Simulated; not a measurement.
# Rh4Li2Ru2La2O2Br2, a composed functional: a self-consistent calculation at fixed positions

Program: an electronic-structure code (development build), plane waves with its own PAW datasets. The cell is a stack of two films. It was generated, and needn't be a real material.

## Input

Lengths are in Å, energies in eV and positions fractional. Keys for the starting density, mixing and convergence are left out.

```yaml
crystal:
  lattice:
    - [4.156387, -0.130246, -0.021875]
    - [0.130246, -4.204093, -0.052947]
    - [-0.072541, 0.175586, 14.151626]
  atoms:
    - { symbol: Rh, position: [0.2517, 0.500863, 0.054155] }
    - { symbol: Rh, position: [0.752737, 0.995267, 0.259452] }
    - { symbol: Rh, position: [0.756699, 0.989083, 0.05429] }
    - { symbol: Rh, position: [0.259714, 0.50007, 0.261316] }
    - { symbol: Li, position: [0.74473, 0.482302, 0.151268] }
    - { symbol: Li, position: [0.254249, 0.971242, 0.360895] }
    - { symbol: Ru, position: [0.256585, 0.99801, 0.154285] }
    - { symbol: Ru, position: [0.746608, 0.493725, 0.365396] }
    - { symbol: La, position: [0.766269, 0.053738, 0.780836] }
    - { symbol: La, position: [0.279549, 0.565965, 0.60665] }
    - { symbol: O, position: [0.262949, 0.040222, 0.688411] }
    - { symbol: O, position: [0.751071, 0.538745, 0.691856] }
    - { symbol: Br, position: [0.76123, 0.059969, 0.493972] }
    - { symbol: Br, position: [0.261922, 0.554593, 0.897705] }
kpoints:
  mp_grid: { grid: [4, 4, 2], shift: [0.0, 0.0, 0.0] }
magnetization:
  spin_polarized: false
scf:
  occupations: { method: gaussian, width: 0.0233 }
  lower_state_search: "off"
hamiltonian:
  pseudopotentials: { kind: paw }
  xc:
    exchange: { pbe: { weight: 1.0, kappa: 0.86, mu: 0.231 } }
    correlation: lyp
basis:
  ecutwfc: 420
```

## Result

- Free energy: -57059.5980 eV per cell, -4075.6856 eV per atom (its zero depends on the PAW datasets)
- Energy extrapolated to zero smearing: -57059.5969 eV per cell
- Valence electrons: 154
- k-points at the start of the run: 20
- Spin: not polarised

Electrons near each atom are the smooth valence density's integral over a sphere (radii in Å: Rh 1.40, Li 1.40, Ru 1.40, La 1.40, O 0.95, Br 1.40). The spheres may overlap, only waves up to 11 Å⁻¹ are summed, and the values aren't ionic charges.

| Atom | Electrons |
|---|---|
| Rh 1 | 16.48 |
| Rh 2 | 16.43 |
| Rh 3 | 16.21 |
| Rh 4 | 16.42 |
| Li 5 | 3.50 |
| Li 6 | 3.13 |
| Ru 7 | 15.41 |
| Ru 8 | 15.15 |
| La 9 | 8.18 |
| La 10 | 8.28 |
| O 11 | 5.71 |
| O 12 | 5.71 |
| Br 13 | 6.19 |
| Br 14 | 6.34 |

Long-wave Fourier components of the smooth valence density, as its integral over the cell times exp(-iG·r), in electrons:

| h k l | d, Å | Re | Im |
|---|---|---|---|
| 0 0 1 | 14.148 | 15.7 | -42.0 |
| 0 0 2 | 7.074 | -22.0 | -21.6 |
| 0 0 3 | 4.716 | 20.5 | -8.81 |
| 0 1 0 | 4.197 | -0.18 | 1.47 |
| 1 0 0 | 4.150 | -2.00 | 0.23 |
| 0 1 -1 | 4.051 | 10.1 | 2.58 |
| 0 1 1 | 3.997 | 10.3 | 0.15 |
| 1 0 -1 | 3.992 | 1.10 | -13.9 |
| 1 0 1 | 3.973 | 0.70 | -12.9 |
| 0 1 -2 | 3.649 | -7.56 | 16.1 |
| 1 0 -2 | 3.594 | 21.6 | -2.16 |
| 0 1 2 | 3.571 | -3.47 | -13.1 |
| 1 0 2 | 3.565 | -19.9 | -0.08 |
| 0 0 4 | 3.537 | 6.04 | -18.1 |

This state isn't known to be the ground state.
